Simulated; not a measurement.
# Ce2Os4, a composed functional: a self-consistent calculation at fixed positions

Program: an electronic-structure code (development build), plane waves with its own PAW datasets. The cell is a slab in vacuum. It was generated, and needn't be a real material.

## Input

Lengths are in Å, energies in eV and positions fractional. Keys for the starting density, mixing and convergence are left out.

```yaml
crystal:
  lattice:
    - [5.347078, 0.0, 0.0]
    - [2.610411, -4.637818, 0.0]
    - [0.0, 0.0, 13.930427]
  atoms:
    - { symbol: Ce, position: [0.065577, 0.072851, 0.058532] }
    - { symbol: Ce, position: [0.419685, 0.394783, 0.137903] }
    - { symbol: Os, position: [0.940685, 0.896706, 0.256196] }
    - { symbol: Os, position: [0.933958, 0.405866, 0.255076] }
    - { symbol: Os, position: [0.735622, 0.741906, 0.095021] }
    - { symbol: Os, position: [0.430308, 0.904724, 0.26258] }
kpoints:
  mp_grid: { grid: [4, 4, 1], shift: [0.0, 0.0, 0.0] }
magnetization:
  spin_polarized: false
scf:
  occupations: { method: fermi_dirac, width: 0.0578 }
  lower_state_search: "off"
hamiltonian:
  pseudopotentials: { kind: paw }
  xc: { exchange: { b88: 0.64, pbe: 0.36 }, correlation: lda }
basis:
  ecutwfc: 420
```

## Result

- Free energy: -59302.4858 eV per cell, -9883.7476 eV per atom (its zero depends on the PAW datasets)
- Energy extrapolated to zero smearing: -59302.4114 eV per cell
- Valence electrons: 88
- k-points at the start of the run: 10
- Spin: not polarised

Electrons near each atom are the smooth valence density's integral over a sphere (radii in Å: Ce 1.40, Os 1.40). The spheres may overlap, only waves up to 11 Å⁻¹ are summed, and the values aren't ionic charges.

| Atom | Electrons |
|---|---|
| Ce 1 | 9.44 |
| Ce 2 | 9.48 |
| Os 3 | 14.78 |
| Os 4 | 14.79 |
| Os 5 | 14.76 |
| Os 6 | 14.74 |

Long-wave Fourier components of the smooth valence density, as the integral over the cell of the density times exp(-iG·r), in electrons:

| h k l | d, Å | Re | Im |
|---|---|---|---|
| 0 0 1 | 13.930 | 28.4 | -68.2 |
| 0 0 2 | 6.965 | -31.6 | -25.4 |
| 1 0 0 | 4.660 | 10.8 | 10.0 |
| 0 0 3 | 4.644 | -0.60 | 13.5 |
| 0 1 0 | 4.638 | 9.95 | 12.0 |
| 1 1 0 | 4.605 | -10.9 | -11.0 |
| 1 0 1 | 4.419 | 8.38 | -3.18 |
| 1 0 -1 | 4.419 | -5.85 | 13.5 |
| 0 1 1 | 4.400 | 10.5 | -3.57 |
| 0 1 -1 | 4.400 | -8.40 | 10.8 |
| 1 1 1 | 4.372 | -11.4 | 7.46 |
| 1 1 -1 | 4.372 | 4.73 | -10.6 |
| 1 0 2 | 3.873 | -0.02 | 1.25 |
| 1 0 -2 | 3.873 | -11.3 | -3.25 |

This state isn't known to be the ground state. Spin polarisation was switched off, and a magnetic state may lie much lower.
